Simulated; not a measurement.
# IrO6Ba2Sr, r2SCAN: a self-consistent calculation at fixed positions

Program: an electronic-structure code (development build), plane waves with its own PAW datasets. The cell is a known structure type with other elements put in, then strained and with its atoms displaced. It was generated, and needn't be a real material.

## Input

Lengths are in Å, energies in eV and positions fractional. Keys for the starting density, mixing and convergence are left out.

```yaml
crystal:
  lattice:
    - [-0.060717, 4.326797, 4.501567]
    - [4.257952, 0.096076, 4.344774]
    - [4.236172, 4.148224, 0.117856]
  atoms:
    - { symbol: Ir, position: [0.488367, 0.495676, 0.482015] }
    - { symbol: O, position: [0.75325, 0.249545, 0.295634] }
    - { symbol: O, position: [0.260628, 0.740658, 0.282762] }
    - { symbol: O, position: [0.258522, 0.73307, 0.737551] }
    - { symbol: O, position: [0.759452, 0.222812, 0.737555] }
    - { symbol: O, position: [0.279684, 0.296548, 0.724407] }
    - { symbol: O, position: [0.736659, 0.755498, 0.261069] }
    - { symbol: Ba, position: [0.25944, 0.221595, 0.252986] }
    - { symbol: Ba, position: [0.790678, 0.753123, 0.743606] }
    - { symbol: Sr, position: [0.014718, 0.013131, 0.980847] }
kpoints:
  mp_grid: { grid: [4, 4, 4], shift: [0.0, 0.5, 0.0] }
magnetization:
  spin_polarized: false
scf:
  occupations: { method: fermi_dirac, width: 0.0242 }
  lower_state_search: "off"
hamiltonian:
  pseudopotentials: { kind: paw }
  xc: r2scan
basis:
  ecutwfc: 500
```

## Result

- Free energy: -30848.5381 eV per cell, -3084.8538 eV per atom (its zero depends on the PAW datasets)
- Energy extrapolated to zero smearing: -30848.5251 eV per cell
- Valence electrons: 83
- k-points at the start of the run: 32
- Spin: not polarised

Electrons near each atom are the smooth valence density's integral over a sphere (radii in Å: Ir 1.40, O 0.95, Ba 1.40, Sr 1.40). The spheres may overlap, only waves up to 11 Å⁻¹ are summed, and the values aren't ionic charges.

| Atom | Electrons |
|---|---|
| Ir 1 | 16.79 |
| O 2 | 5.70 |
| O 3 | 5.79 |
| O 4 | 5.64 |
| O 5 | 5.65 |
| O 6 | 5.80 |
| O 7 | 5.58 |
| Ba 8 | 7.33 |
| Ba 9 | 7.35 |
| Sr 10 | 8.50 |

Long-wave Fourier components of the smooth valence density, as its integral over the cell times exp(-iG·r), in electrons:

| h k l | d, Å | Re | Im |
|---|---|---|---|
| 1 0 0 | 5.088 | -6.66 | -1.61 |
| 1 1 1 | 4.993 | -14.2 | -2.27 |
| 0 1 0 | 4.847 | -6.24 | -0.50 |
| 0 0 1 | 4.811 | -11.2 | -0.30 |
| 1 1 0 | 4.357 | 19.3 | 3.90 |
| 0 1 1 | 4.277 | 18.5 | 0.76 |
| 1 0 1 | 4.183 | 18.3 | 3.84 |
| 2 1 1 | 3.119 | 12.6 | 2.00 |
| 1 0 -1 | 3.065 | 12.8 | -2.36 |
| 1 2 1 | 3.040 | 12.6 | 5.80 |
| 1 -1 0 | 3.019 | 12.3 | 2.24 |
| 1 1 2 | 2.962 | 12.5 | 4.08 |
| 0 1 -1 | 2.925 | 11.8 | 0.30 |
| 2 1 0 | 2.672 | -3.34 | -3.09 |

This state isn't known to be the ground state.
